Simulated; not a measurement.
# ClLuO4Bi2, PBE: a self-consistent calculation at fixed positions

Program: an electronic-structure code (development build), plane waves with its own PAW datasets. The cell matches entry 1526508 of the Crystallography Open Database, at 1.012 times its volume per atom.

## Input

Lengths are in Å, energies in eV and positions fractional. Keys for the starting density, mixing and convergence are left out.

```yaml
crystal:
  lattice:
    - [3.839043, 0.0, 0.0]
    - [0.0, 3.839043, 0.0]
    - [0.0, 0.0, 8.892697]
  atoms:
    - { symbol: Cl, position: [0.0, 0.0, 0.5] }
    - { symbol: Lu, position: [0.0, 0.0, 0.0] }
    - { symbol: O, position: [0.5, 0.0, 0.848] }
    - { symbol: O, position: [0.0, 0.5, 0.848] }
    - { symbol: O, position: [0.5, 0.0, 0.152] }
    - { symbol: O, position: [0.0, 0.5, 0.152] }
    - { symbol: Bi, position: [0.5, 0.5, 0.7193] }
    - { symbol: Bi, position: [0.5, 0.5, 0.2807] }
kpoints:
  mp_grid: { grid: [5, 5, 2], shift: [0.0, 0.0, 0.5] }
magnetization:
  spin_polarized: false
scf:
  occupations: { method: fermi_dirac }
  lower_state_search: "off"
hamiltonian:
  pseudopotentials: { kind: paw }
  xc: pbe
basis:
  ecutwfc: 420
```

## Result

- Free energy: -42880.7594 eV per cell, -5360.0949 eV per atom (its zero depends on the PAW datasets)
- Energy extrapolated to zero smearing: -42880.7594 eV per cell
- Valence electrons: 86
- k-points at the start of the run: 6
- Spin: not polarised

Electrons near each atom are the smooth valence density's integral over a sphere (radii in Å: Cl 1.28, Lu 1.40, O 0.95, Bi 1.40). The spheres may overlap, only waves up to 11 Å⁻¹ are summed, and the values aren't ionic charges.

| Atom | Electrons |
|---|---|
| Cl 1 | 6.20 |
| Lu 2 | 22.95 |
| O 3 | 5.71 |
| O 4 | 5.71 |
| O 5 | 5.71 |
| O 6 | 5.71 |
| Bi 7 | 12.74 |
| Bi 8 | 12.74 |

Long-wave Fourier components of the smooth valence density, as its integral over the cell times exp(-iG·r), in electrons:

| h k l | d, Å | Re | Im |
|---|---|---|---|
| 0 0 1 | 8.893 | 25.4 | 0.00 |
| 0 0 2 | 4.446 | -1.24 | 0.00 |
| 0 1 0 | 3.839 | 4.74 | 0.00 |
| 1 0 0 | 3.839 | 4.74 | 0.00 |
| 0 1 1 | 3.525 | 18.0 | 0.00 |
| 0 1 -1 | 3.525 | 18.0 | 0.00 |
| 1 0 1 | 3.525 | 18.0 | 0.00 |
| 1 0 -1 | 3.525 | 18.0 | 0.00 |
| 0 0 3 | 2.964 | 4.84 | 0.00 |
| 0 1 2 | 2.906 | 34.3 | 0.00 |
| 0 1 -2 | 2.906 | 34.3 | 0.00 |
| 1 0 2 | 2.906 | 34.3 | 0.00 |
| 1 0 -2 | 2.906 | 34.3 | 0.00 |
| 1 1 0 | 2.715 | 16.3 | 0.00 |

This state isn't known to be the ground state.
